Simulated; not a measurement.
# Sr3As3Na3, a composed functional: a self-consistent calculation at fixed positions

Program: an electronic-structure code (development build), plane waves with its own PAW datasets. The cell matches entry 8104016 of the Crystallography Open Database, at 1.010 times its volume per atom.

## Input

Lengths are in Å, energies in eV and positions fractional. Keys for the starting density, mixing and convergence are left out.

```yaml
crystal:
  lattice:
    - [3.926834, 6.801474, 0.0]
    - [-3.926834, 6.801474, 0.0]
    - [0.0, 0.0, 4.599447]
  atoms:
    - { symbol: Sr, position: [0.58365, 0.41635, 0.5] }
    - { symbol: Sr, position: [0.41635, 0.0, 0.5] }
    - { symbol: Sr, position: [0.0, 0.58365, 0.5] }
    - { symbol: As, position: [0.0, 0.0, 0.5] }
    - { symbol: As, position: [0.33333, 0.33334, 0.0] }
    - { symbol: As, position: [0.66667, 0.66666, 0.0] }
    - { symbol: Na, position: [0.24098, 0.75902, 0.0] }
    - { symbol: Na, position: [0.75902, 0.0, 0.0] }
    - { symbol: Na, position: [0.0, 0.24098, 0.0] }
kpoints:
  mp_grid: { grid: [2, 2, 2], shift: [0, 0, 0] }
magnetization:
  spin_polarized: false
scf:
  occupations: { method: gaussian, width: 0.0224 }
hamiltonian:
  pseudopotentials: { kind: paw }
  xc: { exchange: pbesol, correlation: pbesol, exx: { coeff: 0.086 } }
basis:
  ecutwfc: 420
```

## Result

The hybrid ran on the mesh above. Its free energy and density were then corrected to a 3×3×4 mesh, by adding the change that a PBEsol run showed between the two meshes.

- Free energy: -29386.4822 eV per cell, -3265.1647 eV per atom (its zero depends on the PAW datasets)
- Valence electrons: 102
- k-points at the start of the run: 4
- Spin: not polarised

Electrons near each atom are the smooth valence density's integral over a sphere (radii in Å: Sr 1.40, As 1.40, Na 1.40). The spheres may overlap, only waves up to 11 Å⁻¹ are summed, and the values aren't ionic charges.

| Atom | Electrons |
|---|---|
| Sr 1 | 8.01 |
| Sr 2 | 8.01 |
| Sr 3 | 8.01 |
| As 4 | 14.03 |
| As 5 | 14.03 |
| As 6 | 14.03 |
| Na 7 | 8.36 |
| Na 8 | 8.36 |
| Na 9 | 8.36 |

Long-wave Fourier components of the smooth valence density, as its integral over the cell times exp(-iG·r), in electrons:

| h k l | d, Å | Re | Im |
|---|---|---|---|
| 1 0 0 | 6.801 | 3.21 | 0.00 |
| 0 1 0 | 6.801 | 3.21 | 0.00 |
| 1 1 0 | 6.801 | 3.21 | 0.00 |
| 0 0 1 | 4.599 | 15.4 | 0.00 |
| 2 1 0 | 3.927 | 21.8 | -2.50 |
| 1 -1 0 | 3.927 | 21.8 | 2.50 |
| 1 2 0 | 3.927 | 21.8 | 2.50 |
| 1 0 1 | 3.810 | -11.0 | 0.00 |
| 1 0 -1 | 3.810 | -11.0 | 0.00 |
| 0 1 1 | 3.810 | -11.0 | 0.00 |
| 0 1 -1 | 3.810 | -11.0 | 0.00 |
| 1 1 1 | 3.810 | -11.0 | 0.00 |
| 1 1 -1 | 3.810 | -11.0 | 0.00 |
| 2 0 0 | 3.401 | 3.66 | 0.00 |

This state isn't known to be the ground state.
